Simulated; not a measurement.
# Si4La4Ru4, r2SCAN: a self-consistent calculation at fixed positions

Program: an electronic-structure code (development build), plane waves with its own PAW datasets. The cell is strained, with displaced atoms. It was generated, and needn't be a real material.

## Input

Lengths are in Å, energies in eV and positions fractional. Keys for the starting density, mixing and convergence are left out.

```yaml
crystal:
  lattice:
    - [8.594482, 0.132644, 0.010267]
    - [0.066322, 4.388098, 0.020185]
    - [0.008629, 0.033927, 7.118056]
  atoms:
    - { symbol: Si, position: [0.113603, 0.28673, 0.196543] }
    - { symbol: Si, position: [0.628763, 0.225225, 0.211052] }
    - { symbol: Si, position: [0.368593, 0.76619, 0.8431] }
    - { symbol: Si, position: [0.873778, 0.741741, 0.848865] }
    - { symbol: La, position: [0.123174, 0.23471, 0.673217] }
    - { symbol: La, position: [0.627048, 0.213998, 0.678919] }
    - { symbol: La, position: [0.361333, 0.726249, 0.318868] }
    - { symbol: La, position: [0.872446, 0.773937, 0.331301] }
    - { symbol: Ru, position: [0.390423, 0.259882, 0.998533] }
    - { symbol: Ru, position: [0.877869, 0.268737, 0.007199] }
    - { symbol: Ru, position: [0.12413, 0.753089, 0.014984] }
    - { symbol: Ru, position: [0.62614, 0.713404, 0.005446] }
kpoints:
  mp_grid: { grid: [2, 4, 3], shift: [0.0, 0.0, 0.5] }
magnetization:
  spin_polarized: false
scf:
  occupations: { method: methfessel_paxton, width: 0.0388 }
  lower_state_search: "off"
hamiltonian:
  pseudopotentials: { kind: paw }
  xc: r2scan
basis:
  ecutwfc: 500
```

## Result

- Free energy: -51186.3063 eV per cell, -4265.5255 eV per atom (its zero depends on the PAW datasets)
- Energy extrapolated to zero smearing: -51186.3064 eV per cell
- Valence electrons: 124
- k-points at the start of the run: 14
- Spin: not polarised

Electrons near each atom are the smooth valence density's integral over a sphere (radii in Å: Si 1.40, La 1.40, Ru 1.40). The spheres may overlap, only waves up to 11 Å⁻¹ are summed, and the values aren't ionic charges.

| Atom | Electrons |
|---|---|
| Si 1 | 3.54 |
| Si 2 | 3.43 |
| Si 3 | 3.64 |
| Si 4 | 3.70 |
| La 5 | 8.20 |
| La 6 | 8.21 |
| La 7 | 8.24 |
| La 8 | 8.25 |
| Ru 9 | 15.22 |
| Ru 10 | 15.31 |
| Ru 11 | 15.30 |
| Ru 12 | 15.25 |

Long-wave Fourier components of the smooth valence density, as its integral over the cell times exp(-iG·r), in electrons:

| h k l | d, Å | Re | Im |
|---|---|---|---|
| 1 0 0 | 8.591 | 0.31 | 0.91 |
| 0 0 1 | 7.118 | 47.8 | -3.22 |
| 1 0 1 | 5.487 | -1.58 | -0.65 |
| 1 0 -1 | 5.475 | -0.66 | 2.13 |
| 0 1 0 | 4.386 | -2.81 | -0.10 |
| 2 0 0 | 4.296 | 1.50 | -0.31 |
| 1 1 0 | 3.956 | 2.76 | 0.63 |
| 1 -1 0 | 3.859 | 0.20 | -1.50 |
| 0 1 1 | 3.750 | 8.74 | 2.67 |
| 0 1 -1 | 3.719 | -19.3 | -1.23 |
| 2 0 1 | 3.681 | 14.9 | 1.48 |
| 2 0 -1 | 3.674 | -8.83 | 0.09 |
| 0 0 2 | 3.559 | 27.5 | -2.17 |
| 1 1 1 | 3.472 | 3.06 | -4.68 |

This state isn't known to be the ground state.
